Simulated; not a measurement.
# K6As6, r2SCAN: a self-consistent calculation at fixed positions

Program: an electronic-structure code (development build), plane waves with its own PAW datasets. The cell is a known structure type with other elements put in, then strained and with its atoms displaced. It was generated, and needn't be a real material.

## Input

Lengths are in Å, energies in eV and positions fractional. Keys for the starting density, mixing and convergence are left out.

```yaml
crystal:
  lattice:
    - [0.059669, -0.0738, 7.138732]
    - [7.381605, -0.003981, 0.059564]
    - [3.656473, 7.641507, -3.622753]
  atoms:
    - { symbol: K, position: [0.247448, 0.996794, 0.00051] }
    - { symbol: K, position: [0.762845, 0.002154, 0.011773] }
    - { symbol: As, position: [0.606331, 0.600447, 0.197209] }
    - { symbol: As, position: [0.408657, 0.386033, 0.803637] }
    - { symbol: As, position: [0.904183, 0.823836, 0.800847] }
    - { symbol: As, position: [0.089713, 0.185706, 0.193621] }
    - { symbol: As, position: [0.753108, 0.481298, 0.000199] }
    - { symbol: As, position: [0.267395, 0.480077, 0.021611] }
    - { symbol: K, position: [0.831714, 0.433214, 0.648329] }
    - { symbol: K, position: [0.155365, 0.589399, 0.342393] }
    - { symbol: K, position: [0.678512, 0.059009, 0.352943] }
    - { symbol: K, position: [0.286285, 0.971841, 0.636455] }
kpoints:
  mp_grid: { grid: [3, 3, 3], shift: [0.5, 0.5, 0.5] }
magnetization:
  spin_polarized: false
scf:
  occupations: { method: fermi_dirac, width: 0.0555 }
  lower_state_search: "off"
hamiltonian:
  pseudopotentials: { kind: paw }
  xc: r2scan
basis:
  ecutwfc: 500
```

## Result

- Free energy: -38445.8035 eV per cell, -3203.8170 eV per atom (its zero depends on the PAW datasets)
- Energy extrapolated to zero smearing: -38445.8033 eV per cell
- Valence electrons: 144
- k-points at the start of the run: 14
- Spin: not polarised

Electrons near each atom are the smooth valence density's integral over a sphere (radii in Å: K 1.40, As 1.40). The spheres may overlap, only waves up to 11 Å⁻¹ are summed, and the values aren't ionic charges.

| Atom | Electrons |
|---|---|
| K 1 | 7.92 |
| K 2 | 7.93 |
| As 3 | 13.92 |
| As 4 | 13.91 |
| As 5 | 13.87 |
| As 6 | 13.97 |
| As 7 | 13.71 |
| As 8 | 13.67 |
| K 9 | 7.81 |
| K 10 | 7.81 |
| K 11 | 7.82 |
| K 12 | 7.81 |

Long-wave Fourier components of the smooth valence density, as the integral over the cell of the density times exp(-iG·r), in electrons:

| h k l | d, Å | Re | Im |
|---|---|---|---|
| 0 0 1 | 7.605 | 43.2 | -2.89 |
| 0 1 0 | 6.643 | -20.4 | -4.93 |
| 0 1 1 | 6.638 | -21.3 | -1.10 |
| 1 0 -1 | 6.514 | -1.65 | 0.47 |
| 1 0 0 | 6.409 | 3.12 | 1.33 |
| 1 1 0 | 5.173 | 3.45 | 0.07 |
| 1 -1 -1 | 5.089 | -1.55 | -1.32 |
| 1 1 -1 | 4.310 | 26.5 | 0.11 |
| 1 -1 -2 | 4.258 | -25.2 | 3.61 |
| 1 1 1 | 4.246 | -18.9 | 0.36 |
| 1 -1 0 | 4.201 | 28.3 | -4.17 |
| 0 1 -1 | 4.181 | -9.93 | -5.52 |
| 0 1 2 | 4.178 | -8.88 | 0.23 |
| 1 0 -2 | 4.175 | 1.19 | 0.77 |

This state isn't known to be the ground state.
